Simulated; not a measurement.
# LiCaNd, r2SCAN: a self-consistent calculation at fixed positions

Program: an electronic-structure code (development build), plane waves with its own PAW datasets. The cell is a known structure type with other elements put in, then strained and with its atoms displaced. It was generated, and needn't be a real material.

## Input

Lengths are in Å, energies in eV and positions fractional. Keys for the starting density, mixing and convergence are left out.

```yaml
crystal:
  lattice:
    - [0.060324, 5.296891, 0.003955]
    - [5.6024, 0.060324, 0.036846]
    - [2.792579, 2.674445, -5.493367]
  atoms:
    - { symbol: Li, position: [0.004946, 0.986455, 0.032378] }
    - { symbol: Ca, position: [0.262428, 0.745362, 0.501521] }
    - { symbol: Nd, position: [0.522515, 0.507034, 0.986956] }
kpoints:
  mp_grid: { grid: [4, 4, 3], shift: [0.0, 0.5, 0.5] }
magnetization:
  spin_polarized: false
scf:
  occupations: { method: fermi_dirac }
  lower_state_search: standard
hamiltonian:
  pseudopotentials: { kind: paw }
  xc: r2scan
basis:
  ecutwfc: 500
```

## Result

- Free energy: -9366.8193 eV per cell, -3122.2731 eV per atom (its zero depends on the PAW datasets)
- Energy extrapolated to zero smearing: -9366.5608 eV per cell
- Valence electrons: 27
- k-points at the start of the run: 24
- Spin: not polarised

Electrons near each atom are the smooth valence density's integral over a sphere (radii in Å: Li 1.40, Ca 1.40, Nd 1.40). The spheres may overlap, only waves up to 11 Å⁻¹ are summed, and the values aren't ionic charges.

| Atom | Electrons |
|---|---|
| Li 1 | 2.34 |
| Ca 2 | 8.26 |
| Nd 3 | 11.41 |

Long-wave Fourier components of the smooth valence density, as its integral over the cell times exp(-iG·r), in electrons:

| h k l | d, Å | Re | Im |
|---|---|---|---|
| 0 0 1 | 5.513 | 5.08 | 0.48 |
| 0 1 0 | 5.021 | -7.94 | 8.19 |
| 0 1 1 | 4.966 | -7.53 | -8.15 |
| 1 0 0 | 4.776 | -7.92 | -6.00 |
| 1 0 1 | 4.771 | -6.86 | 7.34 |
| 1 1 1 | 3.891 | 3.74 | -0.79 |
| 1 -1 0 | 3.806 | 3.67 | -0.33 |
| 1 1 0 | 3.195 | 14.5 | -1.49 |
| 1 1 2 | 3.164 | 14.4 | -1.16 |
| 1 -1 1 | 3.145 | 14.3 | -1.33 |
| 1 -1 -1 | 3.120 | 14.2 | -1.63 |
| 0 1 -1 | 3.092 | -4.94 | -4.12 |
| 0 1 2 | 3.054 | -5.13 | 4.08 |
| 1 0 -1 | 3.021 | -4.44 | 7.15 |

This state isn't known to be the ground state.
